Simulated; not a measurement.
# PrCuGa3Yb2Ag2Be4, PBE +U: a self-consistent calculation at fixed positions

Program: an electronic-structure code (development build), plane waves with its own PAW datasets. The cell is a stack of two films. It was generated, and needn't be a real material.

## Input

Lengths are in Å, energies in eV and positions fractional. Keys for the starting density, mixing and convergence are left out.

```yaml
crystal:
  lattice:
    - [5.612329, 0.103212, 0.015661]
    - [-0.117357, -6.376025, 0.052114]
    - [0.017888, -0.052352, 6.530418]
  atoms:
    - { symbol: Pr, position: [0.308748, 0.931408, 0.214348] }
    - { symbol: Cu, position: [0.799557, 0.165911, 0.108873] }
    - { symbol: Ga, position: [0.067576, 0.447767, 0.220479] }
    - { symbol: Ga, position: [0.574574, 0.459219, 0.185873] }
    - { symbol: Ga, position: [0.832317, 0.778886, 0.306186] }
    - { symbol: Yb, position: [0.947038, 0.494711, 0.665119] }
    - { symbol: Yb, position: [0.192681, 0.963162, 0.706962] }
    - { symbol: Ag, position: [0.419583, 0.469563, 0.802096] }
    - { symbol: Ag, position: [0.702379, 0.979937, 0.551912] }
    - { symbol: Be, position: [0.462128, 0.677916, 0.488697] }
    - { symbol: Be, position: [0.641914, 0.172348, 0.872849] }
    - { symbol: Be, position: [0.678368, 0.774405, 0.914716] }
    - { symbol: Be, position: [0.469114, 0.307547, 0.523146] }
kpoints:
  mp_grid: { grid: [3, 3, 3], shift: [0.5, 0.5, 0.0] }
magnetization:
  spin_polarized: false
scf:
  occupations: { method: fermi_dirac }
hamiltonian:
  pseudopotentials: { kind: paw }
  xc: pbe
  hubbard:
    projectors: all-electron-ortho-atomic
    sites:
      - { species: Cu, l: d, u: 5.89, j: 0.53 }
      - { species: Pr, l: f, u: 7.38, j: 0.41 }
      - { species: Yb, l: f, u: 7.05, j: 0.54 }
basis:
  ecutwfc: 420
```

## Result

- Free energy: -68044.3014 eV per cell, -5234.1770 eV per atom (its zero depends on the PAW datasets)
- Energy extrapolated to zero smearing: -68044.2104 eV per cell
- Valence electrons: 165
- k-points at the start of the run: 14
- Spin: not polarised

Electrons near each atom are the smooth valence density's integral over a sphere (radii in Å: Pr 1.40, Cu 1.40, Ga 1.40, Yb 1.40, Ag 1.40, Be 1.31). The spheres may overlap, only waves up to 11 Å⁻¹ are summed, and the values aren't ionic charges.

| Atom | Electrons |
|---|---|
| Pr 1 | 10.48 |
| Cu 2 | 18.81 |
| Ga 3 | 11.94 |
| Ga 4 | 12.16 |
| Ga 5 | 12.49 |
| Yb 6 | 22.18 |
| Yb 7 | 22.17 |
| Ag 8 | 18.34 |
| Ag 9 | 18.41 |
| Be 10 | 2.06 |
| Be 11 | 2.56 |
| Be 12 | 1.58 |
| Be 13 | 1.98 |

Eigenvalues of the Hubbard occupation matrices (for one spin):

- Pr 1 4f: 0.00 0.00 0.00 0.00 0.01 0.01 0.99
- Cu 2 3d: 0.97 0.98 0.98 0.99 0.99
- Yb 6 4f: 0.99 0.99 0.99 0.99 0.99 1.00 1.00
- Yb 7 4f: 0.99 0.99 0.99 0.99 0.99 0.99 0.99

Long-wave Fourier components of the smooth valence density, as its integral over the cell times exp(-iG·r), in electrons:

| h k l | d, Å | Re | Im |
|---|---|---|---|
| 0 0 1 | 6.530 | -9.51 | 8.34 |
| 0 1 0 | 6.372 | -2.60 | -2.92 |
| 1 0 0 | 5.609 | 11.1 | 14.7 |
| 0 1 1 | 4.598 | -14.5 | -22.1 |
| 0 1 -1 | 4.524 | -8.87 | -16.7 |
| 1 -1 0 | 4.290 | -10.3 | -1.32 |
| 1 0 1 | 4.268 | 14.1 | -2.84 |
| 1 0 -1 | 4.242 | -34.9 | -5.64 |
| 1 1 0 | 4.136 | 6.66 | 2.69 |
| 1 -1 -1 | 3.596 | -10.3 | 1.67 |
| 1 -1 1 | 3.575 | 16.9 | 5.77 |
| 1 1 1 | 3.518 | 37.3 | -2.32 |
| 1 1 -1 | 3.470 | 22.6 | -4.51 |
| 0 0 2 | 3.265 | -46.6 | -44.5 |

This state isn't known to be the ground state.
